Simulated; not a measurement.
# Sm2S2, r2SCAN: a self-consistent calculation at fixed positions

Program: an electronic-structure code (development build), plane waves with its own PAW datasets. The cell matches entry 9008719 of the Crystallography Open Database, at 1.046 times its volume per atom.

## Input

Lengths are in Å, energies in eV and positions fractional. Keys for the starting density, mixing and convergence are left out.

```yaml
crystal:
  lattice:
    - [3.03053574, 3.03053574, 6.06107149]
    - [6.06107149, 3.03053574, 3.03053574]
    - [3.03053574, 6.06107149, 3.03053574]
  atoms:
    - { symbol: Sm, position: [0.0, 0.0, 0.0], spin: 5.0 }
    - { symbol: Sm, position: [0.5, 0.5, 0.5], spin: 5.0 }
    - { symbol: S, position: [0.25, 0.25, 0.25] }
    - { symbol: S, position: [0.75, 0.75, 0.75] }
kpoints:
  mp_grid: { grid: [5, 5, 5], shift: [0.0, 0.0, 0.0] }
magnetization:
  spin_polarized: true
scf:
  occupations: { method: fermi_dirac }
hamiltonian:
  pseudopotentials: { kind: paw }
  xc: r2scan
basis:
  ecutwfc: 500
```

## Result

- Free energy: -18337.7850 eV per cell, -4584.4462 eV per atom (its zero depends on the PAW datasets)
- Energy extrapolated to zero smearing: -18337.7183 eV per cell
- Valence electrons: 44
- k-points at the start of the run: 63 (the crystal's symmetry wasn't imposed)
- Spin: collinear
- Total spin moment of the cell: about 11.8 μB

Electrons near each atom are the smooth valence density's integral over a sphere (radii in Å: Sm 1.40, S 1.32). The spheres may overlap, only waves up to 11 Å⁻¹ are summed, and the values aren't ionic charges. The spin moments are the program's own, from other spheres that don't overlap.

| Atom | Electrons | Spin moment, μB |
|---|---|---|
| Sm 1 | 13.70 | 5.75 |
| Sm 2 | 13.70 | 5.75 |
| S 3 | 5.36 | -0.06 |
| S 4 | 5.36 | -0.06 |

Long-wave Fourier components of the smooth valence density, as its integral over the cell times exp(-iG·r), in electrons:

| h k l | d, Å | Re | Im |
|---|---|---|---|
| 1 0 1 | 3.499 | 13.2 | 0.00 |
| 1 1 0 | 3.499 | 13.2 | 0.00 |
| 0 1 1 | 3.499 | 13.2 | 0.00 |
| 2 2 2 | 3.499 | 13.2 | 0.00 |
| 2 1 1 | 3.030 | 23.3 | 0.00 |
| 1 1 2 | 3.030 | 23.3 | 0.00 |
| 1 2 1 | 3.030 | 23.3 | 0.00 |
| 1 0 -1 | 2.143 | 13.8 | 0.00 |
| 1 -1 0 | 2.143 | 13.8 | 0.00 |
| 0 1 -1 | 2.143 | 13.8 | 0.00 |
| 3 2 3 | 2.143 | 13.8 | 0.00 |
| 3 3 2 | 2.143 | 13.8 | 0.00 |
| 2 3 3 | 2.143 | 13.8 | 0.00 |
| 0 1 2 | 2.049 | 0.02 | 0.00 |

This state isn't known to be the ground state. An open f shell has many self-consistent states, and a run often ends in a higher one.
